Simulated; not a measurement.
# HC, a composed functional: a self-consistent calculation at fixed positions

Program: an electronic-structure code (development build), plane waves with its own PAW datasets. The cell is a known structure type with other elements put in, at an estimated volume. It was generated, and needn't be a real material.

## Input

Lengths are in Å, energies in eV and positions fractional. Keys for the starting density, mixing and convergence are left out.

```yaml
crystal:
  lattice:
    - [1.206514, 2.089743, 0.0]
    - [-1.206514, 2.089743, 0.0]
    - [0.0, 0.0, 2.355355]
  atoms:
    - { symbol: H, position: [0.0, 0.0, 0.0] }
    - { symbol: C, position: [0.66667, 0.66666, 0.5] }
kpoints:
  mp_grid: { grid: [8, 8, 8], shift: [0.0, 0.0, 0.5] }
magnetization:
  spin_polarized: false
scf:
  occupations: { method: fermi_dirac }
  lower_state_search: "off"
hamiltonian:
  pseudopotentials: { kind: paw }
  xc: { exchange: { rpbe: 0.57, rpw86: 0.43 }, correlation: lda }
basis:
  ecutwfc: 420
```

## Result

- Free energy: -268.8808 eV per cell, -134.4404 eV per atom (its zero depends on the PAW datasets)
- Energy extrapolated to zero smearing: -268.8696 eV per cell
- Valence electrons: 5
- k-points at the start of the run: 40
- Spin: not polarised

Electrons near each atom are the smooth valence density's integral over a sphere (radii in Å: H 0.66, C 1.06). The spheres may overlap, only waves up to 11 Å⁻¹ are summed, and the values aren't ionic charges.

| Atom | Electrons |
|---|---|
| H 1 | 0.54 |
| C 2 | 3.27 |

Long-wave Fourier components of the smooth valence density, as the integral over the cell of the density times exp(-iG·r), in electrons:

| h k l | d, Å | Re | Im |
|---|---|---|---|
| 0 0 1 | 2.355 | -1.12 | 0.00 |
| 0 1 0 | 2.090 | -0.24 | 1.08 |
| 1 0 0 | 2.090 | -0.24 | 1.08 |
| 1 1 0 | 2.090 | -0.24 | -1.08 |
| 0 1 1 | 1.563 | 0.47 | -0.44 |
| 0 1 -1 | 1.563 | 0.47 | -0.44 |
| 1 0 1 | 1.563 | 0.47 | -0.44 |
| 1 0 -1 | 1.563 | 0.47 | -0.44 |
| 1 1 1 | 1.563 | 0.47 | 0.44 |
| 1 1 -1 | 1.563 | 0.47 | 0.44 |
| 1 -1 0 | 1.206 | 0.26 | 0.00 |
| 1 2 0 | 1.206 | 0.26 | 0.00 |
| 2 1 0 | 1.206 | 0.26 | 0.00 |
| 0 0 2 | 1.178 | 0.19 | 0.00 |

This state isn't known to be the ground state.
